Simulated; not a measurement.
# Hg3Sr3O6, a composed functional: a self-consistent calculation at fixed positions

Program: an electronic-structure code (development build), plane waves with its own PAW datasets. The cell is strained, with displaced atoms. It was generated, and needn't be a real material.

## Input

Lengths are in Å, energies in eV and positions fractional. Keys for the starting density, mixing and convergence are left out.

```yaml
crystal:
  lattice:
    - [3.689115, -0.018828, 0.025147]
    - [-1.860863, 3.272243, -0.048658]
    - [0.124589, -0.206432, 18.667523]
  atoms:
    - { symbol: Hg, position: [0.344829, 0.949418, 0.681225] }
    - { symbol: Hg, position: [0.908831, 0.292623, 0.33237] }
    - { symbol: Hg, position: [0.599769, 0.557578, 0.992518] }
    - { symbol: Sr, position: [0.356712, 0.964694, 0.158797] }
    - { symbol: Sr, position: [0.084805, 0.375919, 0.826535] }
    - { symbol: Sr, position: [0.706699, 0.680561, 0.492578] }
    - { symbol: O, position: [0.656484, 0.680527, 0.119665] }
    - { symbol: O, position: [0.357529, 0.018845, 0.768892] }
    - { symbol: O, position: [0.986363, 0.300805, 0.42569] }
    - { symbol: O, position: [0.65714, 0.618402, 0.892873] }
    - { symbol: O, position: [0.990258, 0.386132, 0.230115] }
    - { symbol: O, position: [0.322101, 0.966203, 0.553541] }
kpoints:
  mp_grid: { grid: [6, 6, 1], shift: [0.5, 0.0, 0.0] }
magnetization:
  spin_polarized: false
scf:
  occupations: { method: gaussian, width: 0.1012 }
  lower_state_search: "off"
hamiltonian:
  pseudopotentials: { kind: paw }
  xc: { exchange: { rpbe: 0.11, rpw86: 0.89 }, correlation: lda }
basis:
  ecutwfc: 420
```

## Result

- Free energy: -56292.9025 eV per cell, -4691.0752 eV per atom (its zero depends on the PAW datasets)
- Energy extrapolated to zero smearing: -56292.9004 eV per cell
- Valence electrons: 126
- k-points at the start of the run: 18
- Spin: not polarised

Electrons near each atom are the smooth valence density's integral over a sphere (radii in Å: Hg 1.40, Sr 1.40, O 0.95). The spheres may overlap, only waves up to 11 Å⁻¹ are summed, and the values aren't ionic charges.

| Atom | Electrons |
|---|---|
| Hg 1 | 19.37 |
| Hg 2 | 19.26 |
| Hg 3 | 18.75 |
| Sr 4 | 8.45 |
| Sr 5 | 8.29 |
| Sr 6 | 8.21 |
| O 7 | 5.65 |
| O 8 | 6.09 |
| O 9 | 5.88 |
| O 10 | 5.78 |
| O 11 | 5.70 |
| O 12 | 5.58 |

Long-wave Fourier components of the smooth valence density, as the integral over the cell of the density times exp(-iG·r), in electrons:

| h k l | d, Å | Re | Im |
|---|---|---|---|
| 0 0 1 | 18.663 | 1.21 | 0.52 |
| 0 0 2 | 9.331 | -4.55 | 4.43 |
| 0 0 3 | 6.221 | 13.7 | -5.23 |
| 0 0 4 | 4.666 | 4.24 | 6.31 |
| 0 0 5 | 3.733 | -4.81 | 10.8 |
| 0 1 0 | 3.262 | -5.38 | -1.47 |
| 0 1 -1 | 3.225 | -5.15 | -4.27 |
| 1 -1 0 | 3.225 | -9.52 | -2.80 |
| 0 1 1 | 3.201 | -34.2 | 27.8 |
| 1 0 0 | 3.197 | -7.93 | 2.91 |
| 1 -1 1 | 3.190 | 43.8 | -1.59 |
| 1 -1 -1 | 3.166 | 5.55 | -6.26 |
| 1 0 1 | 3.152 | 3.21 | -10.6 |
| 1 0 -1 | 3.151 | -37.4 | 29.8 |

This state isn't known to be the ground state.
